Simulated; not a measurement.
# Sn2P2O6H2, a composed functional: a self-consistent calculation at fixed positions

Program: an electronic-structure code (development build), plane waves with its own PAW datasets. The cell is a known structure type with other elements put in, at an estimated volume, with no exact symmetry. It was generated, and needn't be a real material.

## Input

Lengths are in Å, energies in eV and positions fractional. Keys for the starting density, mixing and convergence are left out.

```yaml
crystal:
  lattice:
    - [4.48191266, 0.04200989, 3.94150827]
    - [3.40443577, -6.3606173, -0.0744929]
    - [2.39487286, -0.00309009, -4.04030149]
  atoms:
    - { symbol: Sn, position: [0.76108, 0.271397, 0.827578] }
    - { symbol: Sn, position: [0.02781, 0.734313, 0.597248] }
    - { symbol: P, position: [0.35959, 0.282365, 0.256524] }
    - { symbol: P, position: [0.639645, 0.719104, 0.034212] }
    - { symbol: O, position: [0.596605, 0.162249, 0.180261] }
    - { symbol: O, position: [0.758436, 0.840314, 0.842568] }
    - { symbol: O, position: [0.151899, 0.432421, 0.967009] }
    - { symbol: O, position: [0.585086, 0.559891, 0.906718] }
    - { symbol: O, position: [0.407132, 0.389222, 0.485715] }
    - { symbol: O, position: [0.784581, 0.618287, 0.372625] }
    - { symbol: H, position: [0.272284, 0.144851, 0.375383] }
    - { symbol: H, position: [0.412692, 0.856262, 0.022124] }
kpoints:
  mp_grid: { grid: [4, 3, 4], shift: [0.0, 0.5, 0.0] }
magnetization:
  spin_polarized: false
scf:
  occupations: { method: gaussian, width: 0.017 }
  lower_state_search: "off"
hamiltonian:
  pseudopotentials: { kind: paw }
  xc: { exchange: b88, correlation: pbe }
basis:
  ecutwfc: 420
```

## Result

- Free energy: -17052.4055 eV per cell, -1421.0338 eV per atom (its zero depends on the PAW datasets)
- Energy extrapolated to zero smearing: -17052.4055 eV per cell
- Valence electrons: 76
- k-points at the start of the run: 26
- Spin: not polarised

Electrons near each atom are the smooth valence density's integral over a sphere (radii in Å: Sn 1.40, P 1.39, O 0.95, H 0.66). The spheres may overlap, only waves up to 11 Å⁻¹ are summed, and the values aren't ionic charges.

| Atom | Electrons |
|---|---|
| Sn 1 | 12.15 |
| Sn 2 | 12.12 |
| P 3 | 9.03 |
| P 4 | 9.00 |
| O 5 | 5.88 |
| O 6 | 5.90 |
| O 7 | 5.93 |
| O 8 | 5.93 |
| O 9 | 5.93 |
| O 10 | 5.93 |
| H 11 | 0.85 |
| H 12 | 0.82 |

Long-wave Fourier components of the smooth valence density, as its integral over the cell times exp(-iG·r), in electrons:

| h k l | d, Å | Re | Im |
|---|---|---|---|
| 0 1 0 | 6.380 | -16.1 | -0.07 |
| 1 0 0 | 5.357 | -2.52 | 17.3 |
| 1 1 0 | 5.301 | -1.71 | 16.9 |
| 0 0 1 | 4.342 | 4.99 | 10.3 |
| 0 1 1 | 4.339 | -5.01 | -10.6 |
| 1 0 -1 | 4.005 | 0.07 | -0.52 |
| 1 -1 0 | 3.466 | 2.99 | -9.56 |
| 1 2 0 | 3.421 | 1.48 | -9.11 |
| 1 -1 -1 | 3.405 | -1.39 | 20.3 |
| 1 1 -1 | 3.380 | 0.81 | -20.1 |
| 1 1 1 | 3.339 | -0.14 | 0.03 |
| 0 2 0 | 3.190 | -16.6 | 0.94 |
| 0 1 -1 | 3.130 | 4.97 | -5.37 |
| 0 2 1 | 3.126 | -5.75 | -4.62 |

This state isn't known to be the ground state.
